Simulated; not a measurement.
# V2Cl2O2, HSE06: a self-consistent calculation at fixed positions

Program: an electronic-structure code (development build), plane waves with its own PAW datasets. The cell is strained, with displaced atoms. It was generated, and needn't be a real material.

## Input

Lengths are in Å, energies in eV and positions fractional. Keys for the starting density, mixing and convergence are left out.

```yaml
crystal:
  lattice:
    - [3.83795, -0.01324, 0.015944]
    - [-0.011559, 3.271731, 0.000835]
    - [0.033365, 0.002001, 8.245263]
  atoms:
    - { symbol: V, position: [0.992388, 0.546401, 0.120685], spin: 2.0 }
    - { symbol: V, position: [0.468016, 0.030274, 0.888091], spin: 2.0 }
    - { symbol: Cl, position: [0.968505, 0.970099, 0.309867] }
    - { symbol: Cl, position: [0.515184, 0.508205, 0.680302] }
    - { symbol: O, position: [0.038035, 0.97388, 0.966239] }
    - { symbol: O, position: [0.454414, 0.536583, 0.031173] }
kpoints:
  mp_grid: { grid: [5, 6, 3], shift: [0, 0, 0] }
magnetization:
  spin_polarized: true
scf:
  occupations: { method: fermi_dirac, width: 0.1227 }
hamiltonian:
  pseudopotentials: { kind: paw }
  xc: hse06
basis:
  ecutwfc: 420
```

## Result

- Free energy: -9123.8874 eV per cell, -1520.6479 eV per atom (its zero depends on the PAW datasets)
- Energy extrapolated to zero smearing: -9123.8873 eV per cell
- Valence electrons: 52
- k-points at the start of the run: 46
- Spin: collinear
- Total spin moment of the cell: about 4.0 μB

Electrons near each atom are the smooth valence density's integral over a sphere (radii in Å: V 1.40, Cl 1.28, O 0.95). The spheres may overlap, only waves up to 11 Å⁻¹ are summed, and the values aren't ionic charges. The spin moments are the program's own, from other spheres that don't overlap.

| Atom | Electrons | Spin moment, μB |
|---|---|---|
| V 1 | 12.80 | 1.48 |
| V 2 | 12.82 | 1.40 |
| Cl 3 | 6.41 | 0.01 |
| Cl 4 | 6.31 | 0.01 |
| O 5 | 5.86 | 0.00 |
| O 6 | 5.82 | -0.01 |

Long-wave Fourier components of the smooth valence density, as its integral over the cell times exp(-iG·r), in electrons:

| h k l | d, Å | Re | Im |
|---|---|---|---|
| 0 0 1 | 8.245 | 24.1 | -0.51 |
| 0 0 2 | 4.122 | 5.06 | -0.45 |
| 1 0 0 | 3.838 | 0.17 | -2.79 |
| 1 0 1 | 3.490 | 1.96 | -21.7 |
| 1 0 -1 | 3.469 | -1.74 | 13.6 |
| 0 1 0 | 3.272 | 0.19 | 3.71 |
| 0 1 1 | 3.042 | 3.92 | 7.86 |
| 0 1 -1 | 3.040 | -2.45 | -3.92 |
| 1 0 2 | 2.821 | 0.58 | -10.7 |
| 1 0 -2 | 2.798 | -2.82 | 4.76 |
| 0 0 3 | 2.748 | 3.68 | 1.46 |
| 0 1 2 | 2.563 | 3.87 | 21.8 |
| 0 1 -2 | 2.562 | -2.68 | -20.1 |
| 1 -1 0 | 2.498 | -1.16 | -4.88 |

This state isn't known to be the ground state. A hybrid can settle in a wrong state on a partly filled d or f shell, so these values are doubtful.
